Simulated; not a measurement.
# Lu2Sr2Cu2S6, PBE: a self-consistent calculation at fixed positions

Program: an electronic-structure code (development build), plane waves with its own PAW datasets. The cell is a slab in vacuum. It was generated, and needn't be a real material.

## Input

Lengths are in Å, energies in eV and positions fractional. Keys for the starting density, mixing and convergence are left out.

```yaml
crystal:
  lattice:
    - [3.801682, 0.0, 0.0]
    - [2.619386, 20.504743, 0.0]
    - [0.0, 0.0, 17.919989]
  atoms:
    - { symbol: Lu, position: [0.105169, 0.695607, 0.108398] }
    - { symbol: Lu, position: [0.053104, 0.928967, 0.020036] }
    - { symbol: Sr, position: [0.837391, 0.316433, 0.073423] }
    - { symbol: Sr, position: [0.427363, 0.084143, 0.1507] }
    - { symbol: Cu, position: [0.557844, 0.826058, 0.088769], spin: 1.0 }
    - { symbol: Cu, position: [0.705659, 0.583668, 0.133919], spin: 1.0 }
    - { symbol: S, position: [0.364666, 0.21623, 0.027165] }
    - { symbol: S, position: [0.733853, 0.478016, 0.098184] }
    - { symbol: S, position: [0.701068, 0.649261, 0.029038] }
    - { symbol: S, position: [0.502517, 0.920876, 0.12051] }
    - { symbol: S, position: [0.086303, 0.801153, 0.017299] }
    - { symbol: S, position: [0.923629, 0.059411, 0.029871] }
kpoints:
  mp_grid: { grid: [5, 1, 1], shift: [0.5, 0.5, 0.0] }
magnetization:
  spin_polarized: true
scf:
  occupations: { method: gaussian, width: 0.2681 }
hamiltonian:
  pseudopotentials: { kind: paw }
  xc: pbe
basis:
  ecutwfc: 420
```

## Result

- Free energy: -55221.8870 eV per cell, -4601.8239 eV per atom (its zero depends on the PAW datasets)
- Energy extrapolated to zero smearing: -55221.7556 eV per cell
- Valence electrons: 144
- k-points at the start of the run: 3
- Spin: collinear, with every site's spin moment under 0.01 μB

Electrons near each atom are the smooth valence density's integral over a sphere (radii in Å: Lu 1.40, Sr 1.40, Cu 1.40, S 1.32). The spheres may overlap, only waves up to 11 Å⁻¹ are summed, and the values aren't ionic charges.

| Atom | Electrons |
|---|---|
| Lu 1 | 22.91 |
| Lu 2 | 22.91 |
| Sr 3 | 7.99 |
| Sr 4 | 7.99 |
| Cu 5 | 18.91 |
| Cu 6 | 18.39 |
| S 7 | 5.10 |
| S 8 | 5.06 |
| S 9 | 5.35 |
| S 10 | 5.59 |
| S 11 | 5.38 |
| S 12 | 5.22 |

Long-wave Fourier components of the smooth valence density, as its integral over the cell times exp(-iG·r), in electrons:

| h k l | d, Å | Re | Im |
|---|---|---|---|
| 0 1 0 | 20.505 | 15.2 | 50.8 |
| 0 0 1 | 17.920 | 119 | -65.8 |
| 0 1 1 | 13.493 | 42.8 | 45.8 |
| 0 1 -1 | 13.493 | -8.16 | 37.6 |
| 0 2 0 | 10.252 | -5.26 | -0.75 |
| 0 0 2 | 8.960 | 59.8 | -97.0 |
| 0 2 1 | 8.899 | -17.3 | 9.53 |
| 0 2 -1 | 8.899 | 5.97 | 3.46 |
| 0 1 2 | 8.210 | 62.2 | 23.9 |
| 0 1 -2 | 8.210 | -16.4 | 14.1 |
| 0 3 0 | 6.835 | 9.57 | 21.5 |
| 0 2 2 | 6.747 | -15.7 | 30.0 |
| 0 2 -2 | 6.747 | 6.29 | 13.0 |
| 0 3 1 | 6.386 | 12.2 | 15.6 |

This state isn't known to be the ground state.
